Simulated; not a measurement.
# Cs2MoBr6, PBE: a self-consistent calculation at fixed positions

Program: an electronic-structure code (development build), plane waves with its own PAW datasets. The cell is a known structure type with other elements put in, at an estimated volume. It was generated, and needn't be a real material.

## Input

Lengths are in Å, energies in eV and positions fractional. Keys for the starting density, mixing and convergence are left out.

```yaml
crystal:
  lattice:
    - [0.0, 5.316507, 5.316507]
    - [5.316507, 0.0, 5.316507]
    - [5.316507, 5.316507, 0.0]
  atoms:
    - { symbol: Cs, position: [0.25, 0.25, 0.25] }
    - { symbol: Cs, position: [0.75, 0.75, 0.75] }
    - { symbol: Mo, position: [0.0, 0.0, 0.0] }
    - { symbol: Br, position: [0.2306, 0.7694, 0.2306] }
    - { symbol: Br, position: [0.2306, 0.7694, 0.7694] }
    - { symbol: Br, position: [0.7694, 0.2306, 0.7694] }
    - { symbol: Br, position: [0.7694, 0.2306, 0.2306] }
    - { symbol: Br, position: [0.2306, 0.2306, 0.7694] }
    - { symbol: Br, position: [0.7694, 0.7694, 0.2306] }
kpoints:
  mp_grid: { grid: [3, 3, 3], shift: [0.0, 0.0, 0.0] }
magnetization:
  spin_polarized: false
scf:
  occupations: { method: fermi_dirac }
  lower_state_search: "off"
hamiltonian:
  pseudopotentials: { kind: paw }
  xc: pbe
basis:
  ecutwfc: 420
```

## Result

- Free energy: -33006.4692 eV per cell, -3667.3855 eV per atom (its zero depends on the PAW datasets)
- Energy extrapolated to zero smearing: -33006.3177 eV per cell
- Valence electrons: 74
- k-points at the start of the run: 4
- Spin: not polarised

Electrons near each atom are the smooth valence density's integral over a sphere (radii in Å: Cs 1.40, Mo 1.40, Br 1.40). The spheres may overlap, only waves up to 11 Å⁻¹ are summed, and the values aren't ionic charges.

| Atom | Electrons |
|---|---|
| Cs 1 | 6.69 |
| Cs 2 | 6.69 |
| Mo 3 | 12.77 |
| Br 4 | 6.16 |
| Br 5 | 6.16 |
| Br 6 | 6.16 |
| Br 7 | 6.16 |
| Br 8 | 6.16 |
| Br 9 | 6.16 |

Long-wave Fourier components of the smooth valence density, as its integral over the cell times exp(-iG·r), in electrons:

| h k l | d, Å | Re | Im |
|---|---|---|---|
| 0 0 1 | 6.139 | 16.0 | 0.00 |
| 0 1 0 | 6.139 | 16.0 | 0.00 |
| 1 0 0 | 6.139 | 16.0 | 0.00 |
| 1 1 1 | 6.139 | 16.0 | 0.00 |
| 0 1 1 | 5.316 | 10.0 | 0.00 |
| 1 0 1 | 5.316 | 10.0 | 0.00 |
| 1 1 0 | 5.316 | 10.0 | 0.00 |
| 0 1 -1 | 3.759 | 10.3 | 0.00 |
| 1 0 -1 | 3.759 | 10.3 | 0.00 |
| 1 1 2 | 3.759 | 10.3 | 0.00 |
| 1 2 1 | 3.759 | 10.3 | 0.00 |
| 1 -1 0 | 3.759 | 10.3 | 0.00 |
| 2 1 1 | 3.759 | 10.3 | 0.00 |
| 0 1 2 | 3.206 | 7.37 | 0.00 |

This state isn't known to be the ground state.
